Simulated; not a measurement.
# Cu2Cr4O8, PBE +U: a self-consistent calculation at fixed positions

Program: an electronic-structure code (development build), plane waves with its own PAW datasets. The cell is strained, with displaced atoms. It was generated, and needn't be a real material.

## Input

Lengths are in Å, energies in eV and positions fractional. Keys for the starting density, mixing and convergence are left out.

```yaml
crystal:
  lattice:
    - [-3.084367, 2.942685, 3.900878]
    - [2.967321, -2.992897, 3.849091]
    - [3.127084, 3.035614, -3.939786]
  atoms:
    - { symbol: Cu, position: [0.646314, 0.361378, 0.268556] }
    - { symbol: Cu, position: [0.405724, 0.645328, 0.777984] }
    - { symbol: Cr, position: [0.031125, 0.022387, 0.041945] }
    - { symbol: Cr, position: [0.002055, 0.50707, 0.986709] }
    - { symbol: Cr, position: [0.521082, 0.993215, 0.499538] }
    - { symbol: Cr, position: [0.002877, 0.005994, 0.517509] }
    - { symbol: O, position: [0.786513, 0.248476, 0.521392] }
    - { symbol: O, position: [0.261257, 0.261926, 0.495917] }
    - { symbol: O, position: [0.217289, 0.235664, 0.952259] }
    - { symbol: O, position: [0.248795, 0.789934, 0.058264] }
    - { symbol: O, position: [0.224878, 0.765186, 0.491249] }
    - { symbol: O, position: [0.749598, 0.205747, 0.967487] }
    - { symbol: O, position: [0.770105, 0.71761, 0.029681] }
    - { symbol: O, position: [0.738552, 0.775868, 0.515051] }
kpoints:
  mp_grid: { grid: [4, 4, 4], shift: [0.5, 0.5, 0.0] }
magnetization:
  spin_polarized: true
scf:
  occupations: { method: fermi_dirac }
hamiltonian:
  pseudopotentials: { kind: paw }
  xc: pbe
  hubbard:
    projectors: atomic
    sites:
      - { species: Cr, l: d, u: 4.64, j: 0.89 }
      - { species: Cu, l: d, u: 3.5, j: 0.61 }
basis:
  ecutwfc: 420
```

## Result

- Free energy: -31289.3600 eV per cell, -2234.9543 eV per atom (its zero depends on the PAW datasets)
- Energy extrapolated to zero smearing: -31289.3003 eV per cell
- Valence electrons: 142
- k-points at the start of the run: 32
- Spin: collinear
- Total spin moment of the cell: about 10.0 μB

Electrons near each atom are the smooth valence density's integral over a sphere (radii in Å: Cu 1.40, Cr 1.40, O 0.95). The spheres may overlap, only waves up to 11 Å⁻¹ are summed, and the values aren't ionic charges. The spin moments are the program's own, from other spheres that don't overlap.

| Atom | Electrons | Spin moment, μB |
|---|---|---|
| Cu 1 | 19.19 | -0.42 |
| Cu 2 | 19.37 | -0.49 |
| Cr 3 | 14.03 | 2.33 |
| Cr 4 | 14.27 | 2.19 |
| Cr 5 | 14.34 | 2.22 |
| Cr 6 | 14.30 | 2.24 |
| O 7 | 5.85 | -0.07 |
| O 8 | 5.73 | -0.12 |
| O 9 | 5.77 | -0.07 |
| O 10 | 5.86 | -0.04 |
| O 11 | 5.70 | -0.11 |
| O 12 | 5.72 | -0.08 |
| O 13 | 5.78 | -0.09 |
| O 14 | 5.77 | -0.07 |

Long-wave Fourier components of the smooth valence density, as its integral over the cell times exp(-iG·r), in electrons:

| h k l | d, Å | Re | Im |
|---|---|---|---|
| 1 0 -1 | 4.860 | 1.81 | -2.15 |
| 0 1 -1 | 4.762 | -2.54 | 4.37 |
| 0 1 0 | 4.721 | 5.08 | -0.75 |
| 1 0 0 | 4.704 | 1.91 | 2.90 |
| 0 0 1 | 4.296 | -0.11 | -0.39 |
| 1 -1 0 | 4.237 | -2.11 | 1.69 |
| 1 1 -1 | 3.873 | -3.23 | -1.45 |
| 1 -1 -1 | 3.046 | 30.1 | -3.35 |
| 1 -1 1 | 2.989 | -29.6 | 2.87 |
| 1 1 -2 | 2.921 | -28.1 | 4.45 |
| 2 0 -1 | 2.876 | 28.0 | -6.43 |
| 0 2 -1 | 2.842 | -27.1 | -10.6 |
| 1 1 0 | 2.835 | 26.9 | -8.39 |
| 1 0 -2 | 2.601 | 34.9 | 7.26 |

This state isn't known to be the ground state.
